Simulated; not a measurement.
# Se4MgAl2, a composed functional: a self-consistent calculation at fixed positions

Program: an electronic-structure code (development build), plane waves with its own PAW datasets. The cell is a known structure type with other elements put in, at an estimated volume. It was generated, and needn't be a real material. It carries a charge of -2 e.

## Input

Lengths are in Å, energies in eV and positions fractional. Keys for the starting density, mixing and convergence are left out.

```yaml
crystal:
  lattice:
    - [0.0, 5.538529, 0.0]
    - [5.538529, 0.0, 0.0]
    - [2.769265, 2.769265, -5.625141]
  atoms:
    - { symbol: Se, position: [0.375, 0.375, 0.75] }
    - { symbol: Se, position: [0.625, 0.125, 0.25] }
    - { symbol: Se, position: [0.875, 0.875, 0.75] }
    - { symbol: Se, position: [0.125, 0.625, 0.25] }
    - { symbol: Mg, position: [0.0, 0.0, 0.0] }
    - { symbol: Al, position: [0.75, 0.25, 0.5] }
    - { symbol: Al, position: [0.5, 0.5, 0.0] }
kpoints:
  mp_grid: { grid: [4, 4, 3], shift: [0.5, 0.5, 0.5] }
magnetization:
  spin_polarized: false
scf:
  occupations: { method: fermi_dirac }
  lower_state_search: "off"
hamiltonian:
  pseudopotentials: { kind: paw }
  xc:
    exchange: { pbe: { weight: 1.0, kappa: 1.219, mu: 0.2221 } }
    correlation: pbe
total_charge: -2
basis:
  ecutwfc: 420
```

## Result

- Free energy: -24893.6430 eV per cell, -3556.2347 eV per atom (its zero depends on the PAW datasets)
- Energy extrapolated to zero smearing: -24893.5558 eV per cell
- Valence electrons: 82
- k-points at the start of the run: 24
- Spin: not polarised

Electrons near each atom are the smooth valence density's integral over a sphere (radii in Å: Se 1.40, Mg 1.40, Al 1.40). The spheres may overlap, only waves up to 11 Å⁻¹ are summed, and the values aren't ionic charges.

| Atom | Electrons |
|---|---|
| Se 1 | 15.29 |
| Se 2 | 15.29 |
| Se 3 | 15.29 |
| Se 4 | 15.29 |
| Mg 5 | 9.46 |
| Al 6 | 2.38 |
| Al 7 | 2.42 |

Long-wave Fourier components of the smooth valence density, as the integral over the cell of the density times exp(-iG·r), in electrons:

| h k l | d, Å | Re | Im |
|---|---|---|---|
| 0 0 1 | 5.625 | 8.74 | 0.00 |
| 0 1 0 | 4.969 | 6.88 | -1.56 |
| 0 1 1 | 4.969 | 6.88 | 1.56 |
| 1 0 0 | 4.969 | 6.88 | 1.56 |
| 1 0 1 | 4.969 | 6.88 | -1.56 |
| 1 1 1 | 3.916 | 7.83 | 0.00 |
| 1 -1 0 | 3.916 | 7.84 | 0.00 |
| 1 1 0 | 3.214 | 8.56 | 45.6 |
| 1 1 2 | 3.214 | 8.56 | -45.6 |
| 1 -1 1 | 3.214 | 8.56 | 45.6 |
| 1 -1 -1 | 3.214 | 8.56 | -45.6 |
| 0 1 2 | 3.105 | 6.63 | -0.43 |
| 0 1 -1 | 3.105 | 6.64 | 0.43 |
| 1 0 2 | 3.105 | 6.63 | 0.43 |

This state isn't known to be the ground state.
